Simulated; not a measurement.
# Pb2Bi2Cl2O4, a composed functional: a self-consistent calculation at fixed positions

Program: an electronic-structure code (development build), plane waves with its own PAW datasets. The cell is a crystal's, with a point defect. It was generated, and needn't be a real material. It carries a charge of +1 e.

## Input

Lengths are in Å, energies in eV and positions fractional. Keys for the starting density, mixing and convergence are left out.

```yaml
crystal:
  lattice:
    - [-5.659978, 0.065448, -0.003346]
    - [0.064843, -5.558152, 0.025311]
    - [2.833683, -0.060929, 6.139039]
  atoms:
    - { symbol: Pb, position: [0.35315, 0.79516, 0.760227] }
    - { symbol: Pb, position: [0.611976, 0.22769, 0.178148] }
    - { symbol: Bi, position: [0.093213, 0.720206, 0.18717] }
    - { symbol: Bi, position: [0.894084, 0.249452, 0.826552] }
    - { symbol: Cl, position: [0.720293, 0.7719, 0.461845] }
    - { symbol: O, position: [0.274502, 0.273734, 0.519496] }
    - { symbol: Cl, position: [0.720614, 0.98163, 0.981017] }
    - { symbol: O, position: [0.285696, 0.494799, 0.002325] }
    - { symbol: O, position: [0.266495, 0.019192, 0.99439] }
    - { symbol: O, position: [0.772188, 0.509785, 0.021978] }
kpoints:
  mp_grid: { grid: [4, 3, 3], shift: [0.5, 0.0, 0.5] }
magnetization:
  spin_polarized: false
scf:
  occupations: { method: fermi_dirac, width: 0.0236 }
  lower_state_search: "off"
hamiltonian:
  pseudopotentials: { kind: paw }
  xc:
    exchange: { pbe: { weight: 1.0, kappa: 0.975, mu: 0.1526 } }
    correlation: pbe
total_charge: 1
basis:
  ecutwfc: 420
```

## Result

- Free energy: -52529.5343 eV per cell, -5252.9534 eV per atom (its zero depends on the PAW datasets)
- Energy extrapolated to zero smearing: -52529.5245 eV per cell
- Valence electrons: 95
- k-points at the start of the run: 18
- Spin: not polarised

Electrons near each atom are the smooth valence density's integral over a sphere (radii in Å: Pb 1.40, Bi 1.40, Cl 1.28, O 0.95). The spheres may overlap, only waves up to 11 Å⁻¹ are summed, and the values aren't ionic charges.

| Atom | Electrons |
|---|---|
| Pb 1 | 12.04 |
| Pb 2 | 12.23 |
| Bi 3 | 12.72 |
| Bi 4 | 12.75 |
| Cl 5 | 6.11 |
| O 6 | 5.24 |
| Cl 7 | 6.91 |
| O 8 | 5.54 |
| O 9 | 5.64 |
| O 10 | 5.68 |

Long-wave Fourier components of the smooth valence density, as the integral over the cell of the density times exp(-iG·r), in electrons:

| h k l | d, Å | Re | Im |
|---|---|---|---|
| 0 0 1 | 6.137 | 27.3 | -0.06 |
| 0 1 0 | 5.557 | 2.40 | -0.30 |
| 1 0 -1 | 5.141 | -1.37 | 3.24 |
| 1 0 0 | 5.137 | -0.18 | -1.01 |
| 0 1 1 | 4.138 | 1.84 | 0.55 |
| 0 1 -1 | 4.101 | -2.55 | -8.39 |
| 1 -1 -1 | 3.821 | 5.06 | -1.90 |
| 1 -1 0 | 3.805 | -17.9 | -1.39 |
| 1 1 0 | 3.740 | 8.08 | 2.27 |
| 1 1 -1 | 3.728 | -14.2 | -2.39 |
| 1 0 -2 | 3.317 | 2.11 | -2.89 |
| 1 0 1 | 3.314 | 6.74 | 2.42 |
| 0 0 2 | 3.069 | 1.93 | -3.71 |
| 1 -1 -2 | 2.875 | 38.5 | -3.11 |

This state isn't known to be the ground state.
